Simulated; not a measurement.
# CeSn3, a composed functional: a self-consistent calculation at fixed positions

Program: an electronic-structure code (development build), plane waves with its own PAW datasets. The cell matches entry 5910151 of the Crystallography Open Database, at 1.038 times its volume per atom.

## Input

Lengths are in Å, energies in eV and positions fractional. Keys for the starting density, mixing and convergence are left out.

```yaml
crystal:
  lattice:
    - [4.770225, 0.0, 0.0]
    - [0.0, 4.770225, 0.0]
    - [0.0, 0.0, 4.770225]
  atoms:
    - { symbol: Ce, position: [0.0, 0.0, 0.0] }
    - { symbol: Sn, position: [0.0, 0.5, 0.5] }
    - { symbol: Sn, position: [0.5, 0.0, 0.5] }
    - { symbol: Sn, position: [0.5, 0.5, 0.0] }
kpoints:
  mp_grid: { grid: [2, 2, 2], shift: [0, 0, 0] }
magnetization:
  spin_polarized: false
scf:
  occupations: { method: cold, width: 0.026 }
hamiltonian:
  pseudopotentials: { kind: paw }
  xc:
    exchange: pbe
    correlation: pbe
    exx: { coeff: 0.322, omega: 0.148 }
basis:
  ecutwfc: 420
```

## Result

The hybrid ran on the mesh above. Its free energy and density were then corrected to a 4×4×4 mesh, by adding the change that a PBE run showed between the two meshes.

- Free energy: -24669.7806 eV per cell, -6167.4451 eV per atom (its zero depends on the PAW datasets)
- Valence electrons: 54
- Spin: not polarised

Electrons near each atom are the smooth valence density's integral over a sphere (radii in Å: Ce 1.40, Sn 1.40). The spheres may overlap, only waves up to 11 Å⁻¹ are summed, and the values aren't ionic charges.

| Atom | Electrons |
|---|---|
| Ce 1 | 9.21 |
| Sn 2 | 12.19 |
| Sn 3 | 12.18 |
| Sn 4 | 12.19 |

Long-wave Fourier components of the smooth valence density, as its integral over the cell times exp(-iG·r), in electrons:

| h k l | d, Å | Re | Im |
|---|---|---|---|
| 0 0 1 | 4.770 | -3.13 | 0.00 |
| 0 1 0 | 4.770 | -3.21 | 0.00 |
| 1 0 0 | 4.770 | -3.13 | 0.00 |
| 0 1 1 | 3.373 | -3.67 | 0.00 |
| 0 1 -1 | 3.373 | -3.67 | 0.00 |
| 1 0 1 | 3.373 | -3.65 | 0.00 |
| 1 0 -1 | 3.373 | -3.65 | 0.00 |
| 1 1 0 | 3.373 | -3.67 | 0.00 |
| 1 -1 0 | 3.373 | -3.67 | 0.00 |
| 1 1 1 | 2.754 | 26.3 | 0.00 |
| 1 1 -1 | 2.754 | 26.3 | 0.00 |
| 1 -1 1 | 2.754 | 26.3 | 0.00 |
| 1 -1 -1 | 2.754 | 26.3 | 0.00 |
| 0 0 2 | 2.385 | 22.0 | 0.00 |

A later search on this cell and these settings reached a lower state, so the state above isn't the ground state.
